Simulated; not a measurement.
# Sn2N4Se4C4, a composed functional: a self-consistent calculation at fixed positions

Program: an electronic-structure code (development build), plane waves with its own PAW datasets. The cell is a known structure type with other elements put in, at an estimated volume. It was generated, and needn't be a real material.

## Input

Lengths are in Å, energies in eV and positions fractional. Keys for the starting density, mixing and convergence are left out.

```yaml
crystal:
  lattice:
    - [5.809955, 0.0, 0.0]
    - [-0.293339, 5.041472, 0.0]
    - [1.935838, 1.371231, 10.23268]
  atoms:
    - { symbol: Sn, position: [0.1862, 0.1712, 0.2562] }
    - { symbol: Sn, position: [0.8138, 0.8288, 0.7438] }
    - { symbol: "N", position: [0.775, 0.083, 0.907] }
    - { symbol: "N", position: [0.225, 0.917, 0.093] }
    - { symbol: "N", position: [0.413, 0.863, 0.348] }
    - { symbol: "N", position: [0.587, 0.137, 0.652] }
    - { symbol: Se, position: [0.8602, 0.7348, 0.4042] }
    - { symbol: Se, position: [0.1398, 0.2652, 0.5958] }
    - { symbol: C, position: [0.597, 0.814, 0.371] }
    - { symbol: C, position: [0.403, 0.186, 0.629] }
    - { symbol: C, position: [0.747, 0.203, 0.999] }
    - { symbol: C, position: [0.253, 0.797, 0.001] }
    - { symbol: Se, position: [0.7159, 0.3773, 0.1245] }
    - { symbol: Se, position: [0.2841, 0.6227, 0.8755] }
kpoints:
  mp_grid: { grid: [3, 4, 2], shift: [0.0, 0.5, 0.0] }
magnetization:
  spin_polarized: false
scf:
  occupations: { method: methfessel_paxton, width: 0.2229 }
  lower_state_search: "off"
hamiltonian:
  pseudopotentials: { kind: paw }
  xc: { exchange: { slater: 0.77, rpbe: 0.23 }, correlation: lyp }
basis:
  ecutwfc: 420
```

## Result

- Free energy: -35681.0478 eV per cell, -2548.6463 eV per atom (its zero depends on the PAW datasets)
- Energy extrapolated to zero smearing: -35681.0478 eV per cell
- Valence electrons: 128
- k-points at the start of the run: 12
- Spin: not polarised

Electrons near each atom are the smooth valence density's integral over a sphere (radii in Å: Sn 1.40, N 1.02, Se 1.40, C 1.06). The spheres may overlap, only waves up to 11 Å⁻¹ are summed, and the values aren't ionic charges.

| Atom | Electrons |
|---|---|
| Sn 1 | 12.03 |
| Sn 2 | 12.03 |
| N 3 | 5.27 |
| N 4 | 5.27 |
| N 5 | 5.29 |
| N 6 | 5.29 |
| Se 7 | 15.42 |
| Se 8 | 15.42 |
| C 9 | 4.86 |
| C 10 | 4.86 |
| C 11 | 4.83 |
| C 12 | 4.83 |
| Se 13 | 15.46 |
| Se 14 | 15.46 |

Long-wave Fourier components of the smooth valence density, as its integral over the cell times exp(-iG·r), in electrons:

| h k l | d, Å | Re | Im |
|---|---|---|---|
| 0 0 1 | 10.233 | 0.34 | 0.00 |
| 1 0 0 | 5.691 | 9.23 | 0.00 |
| 1 0 1 | 5.439 | -5.59 | 0.00 |
| 0 0 2 | 5.116 | -5.48 | 0.00 |
| 0 1 0 | 4.997 | 5.81 | 0.00 |
| 0 1 1 | 4.745 | -14.1 | 0.00 |
| 1 0 -1 | 4.610 | -14.4 | 0.00 |
| 0 1 -1 | 4.272 | -3.80 | 0.00 |
| 1 0 2 | 4.232 | 2.21 | 0.00 |
| 1 -1 0 | 3.918 | 9.20 | 0.00 |
| 0 1 2 | 3.839 | -53.4 | 0.00 |
| 1 -1 1 | 3.694 | -52.2 | 0.00 |
| 1 1 1 | 3.666 | 16.4 | 0.00 |
| 1 -1 -1 | 3.624 | -3.67 | 0.00 |

This state isn't known to be the ground state.
